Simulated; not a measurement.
# Ca4Ni4Pb2, PBE: a self-consistent calculation at fixed positions

Program: an electronic-structure code (development build), plane waves with its own PAW datasets. The cell is a known structure type with other elements put in, then strained and with its atoms displaced. It was generated, and needn't be a real material.

## Input

Lengths are in Å, energies in eV and positions fractional. Keys for the starting density, mixing and convergence are left out.

```yaml
crystal:
  lattice:
    - [7.664044, -0.029863, 0.050369]
    - [-0.029863, 7.612599, -0.000412]
    - [0.023971, -0.000196, 3.627121]
  atoms:
    - { symbol: Ca, position: [0.138785, 0.679218, 0.472648] }
    - { symbol: Ca, position: [0.263697, 0.201293, 0.487705] }
    - { symbol: Ca, position: [0.848413, 0.383627, 0.539183] }
    - { symbol: Ca, position: [0.665508, 0.854121, 0.399245] }
    - { symbol: Ni, position: [0.604989, 0.098724, 0.98473] }
    - { symbol: Ni, position: [0.887585, 0.62591, 0.983683] }
    - { symbol: Ni, position: [0.377408, 0.880447, 0.019559] }
    - { symbol: Ni, position: [0.115596, 0.415152, 0.016086] }
    - { symbol: Pb, position: [0.028863, 0.05256, 0.976629] }
    - { symbol: Pb, position: [0.499834, 0.513376, 0.02751] }
kpoints:
  mp_grid: { grid: [3, 3, 5], shift: [0.0, 0.5, 0.0] }
magnetization:
  spin_polarized: false
scf:
  occupations: { method: gaussian, width: 0.0988 }
  lower_state_search: "off"
hamiltonian:
  pseudopotentials: { kind: paw }
  xc: pbe
basis:
  ecutwfc: 420
```

## Result

- Free energy: -54438.1710 eV per cell, -5443.8171 eV per atom (its zero depends on the PAW datasets)
- Energy extrapolated to zero smearing: -54438.1499 eV per cell
- Valence electrons: 140
- k-points at the start of the run: 23
- Spin: not polarised

Electrons near each atom are the smooth valence density's integral over a sphere (radii in Å: Ca 1.40, Ni 1.38, Pb 1.40). The spheres may overlap, only waves up to 11 Å⁻¹ are summed, and the values aren't ionic charges.

| Atom | Electrons |
|---|---|
| Ca 1 | 8.69 |
| Ca 2 | 8.71 |
| Ca 3 | 8.71 |
| Ca 4 | 8.67 |
| Ni 5 | 17.40 |
| Ni 6 | 17.65 |
| Ni 7 | 17.45 |
| Ni 8 | 17.72 |
| Pb 9 | 12.14 |
| Pb 10 | 12.05 |

Long-wave Fourier components of the smooth valence density, as its integral over the cell times exp(-iG·r), in electrons:

| h k l | d, Å | Re | Im |
|---|---|---|---|
| 1 0 0 | 7.663 | 5.43 | -4.73 |
| 0 1 0 | 7.612 | -3.31 | 2.89 |
| 1 -1 0 | 5.422 | -22.0 | 2.84 |
| 1 1 0 | 5.380 | -28.6 | -4.01 |
| 2 0 0 | 3.832 | 13.1 | -7.93 |
| 0 2 0 | 3.806 | 18.8 | -4.26 |
| 0 0 1 | 3.627 | 52.1 | -4.52 |
| 2 -1 0 | 3.433 | 19.1 | -7.17 |
| 1 -2 0 | 3.420 | -19.7 | 10.7 |
| 2 1 0 | 3.412 | -24.1 | -5.15 |
| 1 2 0 | 3.398 | 15.8 | -3.52 |
| 1 0 1 | 3.295 | -7.39 | 3.63 |
| 0 1 -1 | 3.274 | -3.62 | 3.11 |
| 0 1 1 | 3.274 | 6.42 | 2.35 |

This state isn't known to be the ground state.
